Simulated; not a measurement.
# As2Rh2, PBE0: a self-consistent calculation at fixed positions

Program: an electronic-structure code (development build), plane waves with its own PAW datasets. The cell is a known structure type with other elements put in, at an estimated volume. It was generated, and needn't be a real material.

## Input

Lengths are in Å, energies in eV and positions fractional. Keys for the starting density, mixing and convergence are left out.

```yaml
crystal:
  lattice:
    - [0.0, 3.355105, 0.0]
    - [3.355105, 0.0, 0.0]
    - [1.677552, 1.677552, -5.676569]
  atoms:
    - { symbol: As, position: [0.416, 0.416, 0.168] }
    - { symbol: As, position: [0.166, 0.666, 0.668] }
    - { symbol: Rh, position: [0.0, 0.0, 0.0] }
    - { symbol: Rh, position: [0.75, 0.25, 0.5] }
kpoints:
  mp_grid: { grid: [4, 4, 2], shift: [0, 0, 0] }
magnetization:
  spin_polarized: false
scf:
  occupations: { method: fermi_dirac }
hamiltonian:
  pseudopotentials: { kind: paw }
  xc: pbe0
basis:
  ecutwfc: 420
```

## Result

The hybrid ran on the mesh above. Its free energy and density were then corrected to a 6×6×3 mesh, by adding the change that a PBE run showed between the two meshes.

- Free energy: -22524.0624 eV per cell, -5631.0156 eV per atom (its zero depends on the PAW datasets)
- Valence electrons: 64
- k-points at the start of the run: 14
- Spin: not polarised

Electrons near each atom are the smooth valence density's integral over a sphere (radii in Å: As 1.40, Rh 1.40). The spheres may overlap, only waves up to 11 Å⁻¹ are summed, and the values aren't ionic charges.

| Atom | Electrons |
|---|---|
| As 1 | 14.24 |
| As 2 | 14.24 |
| Rh 3 | 16.44 |
| Rh 4 | 16.44 |

Long-wave Fourier components of the smooth valence density, as the integral over the cell of the density times exp(-iG·r), in electrons:

| h k l | d, Å | Re | Im |
|---|---|---|---|
| 0 1 1 | 3.217 | -2.87 | 7.57 |
| 1 0 0 | 3.217 | 7.57 | -2.88 |
| 0 1 0 | 3.217 | -2.88 | -7.57 |
| 1 0 1 | 3.217 | 7.57 | 2.87 |
| 0 0 2 | 2.838 | 10.5 | -16.5 |
| 0 1 2 | 2.510 | 17.9 | -0.36 |
| 0 1 -1 | 2.510 | 17.9 | 0.36 |
| 1 0 2 | 2.510 | 0.36 | 17.9 |
| 1 0 -1 | 2.510 | 0.36 | -17.9 |
| 1 1 0 | 2.189 | 22.8 | 13.5 |
| 1 1 2 | 2.189 | 22.9 | -13.5 |
| 1 -1 1 | 2.189 | 22.9 | -13.5 |
| 1 -1 -1 | 2.189 | 22.9 | 13.5 |
| 0 1 3 | 1.881 | 8.65 | 15.1 |

This state isn't known to be the ground state.
